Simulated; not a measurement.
# Rh2Re4Ga6, r2SCAN with spin-orbit coupling: a self-consistent calculation at fixed positions

Program: an electronic-structure code (development build), plane waves with its own PAW datasets. The cell is a known structure type with other elements put in, at an estimated volume. It was generated, and needn't be a real material.

## Input

Lengths are in Å, energies in eV and positions fractional. Keys for the starting density, mixing and convergence are left out.

```yaml
crystal:
  lattice:
    - [5.003145, 0.0, 0.0]
    - [-2.501572, 4.332855, 0.0]
    - [0.0, 0.0, 7.65745]
  atoms:
    - { symbol: Rh, position: [0.0, 0.0, 0.0] }
    - { symbol: Rh, position: [0.0, 0.0, 0.5] }
    - { symbol: Re, position: [0.66667, 0.33333, 0.55235] }
    - { symbol: Re, position: [0.33334, 0.66667, 0.05235] }
    - { symbol: Re, position: [0.66667, 0.33333, 0.94765] }
    - { symbol: Re, position: [0.33333, 0.66666, 0.44765] }
    - { symbol: Ga, position: [0.3178, 0.1589, 0.25] }
    - { symbol: Ga, position: [0.1589, 0.3178, 0.75] }
    - { symbol: Ga, position: [0.8411, 0.1589, 0.25] }
    - { symbol: Ga, position: [0.6822, 0.8411, 0.75] }
    - { symbol: Ga, position: [0.8411, 0.6822, 0.25] }
    - { symbol: Ga, position: [0.1589, 0.8411, 0.75] }
kpoints:
  mp_grid: { grid: [4, 4, 3], shift: [0.0, 0.0, 0.5] }
magnetization:
  noncollinear: true
  spin_orbit: true
scf:
  occupations: { method: fermi_dirac }
hamiltonian:
  pseudopotentials: { kind: paw_fr }
  xc: r2scan
basis:
  ecutwfc: 500
```

## Result

- Free energy: -78966.2537 eV per cell, -6580.5211 eV per atom (its zero depends on the PAW datasets)
- Energy extrapolated to zero smearing: -78966.1620 eV per cell
- Valence electrons: 172
- k-points at the start of the run: 8
- Spin: spinor wavefunctions, with every site's spin moment under 0.01 μB

Electrons near each atom are the smooth valence density's integral over a sphere (radii in Å: Rh 1.40, Re 1.40, Ga 1.40). The spheres may overlap, only waves up to 11 Å⁻¹ are summed, and the values aren't ionic charges.

| Atom | Electrons |
|---|---|
| Rh 1 | 16.99 |
| Rh 2 | 16.99 |
| Re 3 | 13.42 |
| Re 4 | 13.42 |
| Re 5 | 13.42 |
| Re 6 | 13.42 |
| Ga 7 | 12.82 |
| Ga 8 | 12.82 |
| Ga 9 | 12.82 |
| Ga 10 | 12.82 |
| Ga 11 | 12.82 |
| Ga 12 | 12.82 |

Long-wave Fourier components of the smooth valence density, as its integral over the cell times exp(-iG·r), in electrons:

| h k l | d, Å | Re | Im |
|---|---|---|---|
| 0 1 0 | 4.333 | 19.2 | 0.00 |
| 1 0 0 | 4.333 | 19.2 | 0.00 |
| 1 -1 0 | 4.333 | 19.2 | 0.00 |
| 0 0 2 | 3.829 | -3.48 | 0.00 |
| 0 1 1 | 3.771 | -4.33 | 0.00 |
| 0 1 -1 | 3.771 | 4.33 | 0.00 |
| 1 0 1 | 3.771 | 4.33 | 0.00 |
| 1 0 -1 | 3.771 | -4.33 | 0.00 |
| 1 -1 1 | 3.771 | -4.33 | 0.00 |
| 1 -1 -1 | 3.771 | 4.33 | 0.00 |
| 0 1 2 | 2.869 | -3.57 | 0.00 |
| 0 1 -2 | 2.869 | -3.57 | 0.00 |
| 1 0 2 | 2.869 | -3.57 | 0.00 |
| 1 0 -2 | 2.869 | -3.57 | 0.00 |

This state isn't known to be the ground state.
